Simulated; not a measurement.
# HfF6, PBE: a self-consistent calculation at fixed positions

Program: an electronic-structure code (development build), plane waves with its own PAW datasets. The system is an isolated atom, molecule or cluster in a periodic box.

## Input

Lengths are in Å, energies in eV and positions fractional. Keys for the starting density, mixing and convergence are left out.

```yaml
crystal:
  lattice:
    - [14.161477, 0.0, 0.0]
    - [0.0, 14.393101, 0.0]
    - [0.0, 0.0, 14.306654]
  atoms:
    - { symbol: Hf, position: [0.499089185, 0.500052883, 0.498695363], spin: 0.2857 }
    - { symbol: F, position: [0.497697118, 0.53062615, 0.654429372], spin: 0.2857 }
    - { symbol: F, position: [0.444840403, 0.643432292, 0.470420649], spin: 0.2857 }
    - { symbol: F, position: [0.501691652, 0.469623017, 0.345570628], spin: 0.2857 }
    - { symbol: F, position: [0.55158288, 0.356567708, 0.52869298], spin: 0.2857 }
    - { symbol: F, position: [0.351865023, 0.448004323, 0.506895221], spin: 0.2857 }
    - { symbol: F, position: [0.648134977, 0.551039432, 0.49057836], spin: 0.2857 }
kpoints:
  mp_grid: { grid: [1, 1, 1], shift: [0.0, 0.0, 0.0] }
magnetization:
  spin_polarized: true
scf:
  occupations: { method: cold, width: 0.0391 }
hamiltonian:
  pseudopotentials: { kind: paw }
  xc: pbe
basis:
  ecutwfc: 420
```

## Result

- Free energy: -20568.8003 eV per cell, -2938.4000 eV per atom (its zero depends on the PAW datasets)
- Energy extrapolated to zero smearing: -20568.7938 eV per cell
- Valence electrons: 68
- k-points at the start of the run: 1
- Spin: collinear
- Total spin moment of the cell: about 2.0 μB

Electrons near each atom are the smooth valence density's integral over a sphere (radii in Å: Hf 1.40, F 0.96). The spheres may overlap, only waves up to 11 Å⁻¹ are summed, and the values aren't ionic charges. The spin moments are the program's own, from other spheres that don't overlap.

| Atom | Electrons | Spin moment, μB |
|---|---|---|
| Hf 1 | 23.45 | -0.03 |
| F 2 | 6.49 | 0.36 |
| F 3 | 6.50 | 0.33 |
| F 4 | 6.50 | 0.33 |
| F 5 | 6.50 | 0.33 |
| F 6 | 6.51 | 0.32 |
| F 7 | 6.50 | 0.33 |

Long-wave Fourier components of the smooth valence density, as its integral over the cell times exp(-iG·r), in electrons:

| h k l | d, Å | Re | Im |
|---|---|---|---|
| 0 1 0 | 14.393 | -60.5 | -0.02 |
| 0 0 1 | 14.307 | -60.5 | -0.36 |
| 1 0 0 | 14.162 | -60.4 | -0.32 |
| 0 1 1 | 10.147 | 53.5 | 0.37 |
| 0 1 -1 | 10.147 | 53.4 | -0.30 |
| 1 1 0 | 10.095 | 53.8 | 0.29 |
| 1 -1 0 | 10.095 | 53.7 | 0.20 |
| 1 0 1 | 10.065 | 53.0 | 0.60 |
| 1 0 -1 | 10.065 | 53.2 | 0.01 |
| 1 1 1 | 8.248 | -46.8 | -0.57 |
| 1 1 -1 | 8.248 | -46.9 | -0.01 |
| 1 -1 1 | 8.248 | -47.2 | -0.46 |
| 1 -1 -1 | 8.248 | -46.5 | 0.10 |
| 0 2 0 | 7.197 | 43.4 | 0.04 |

This state isn't known to be the ground state.
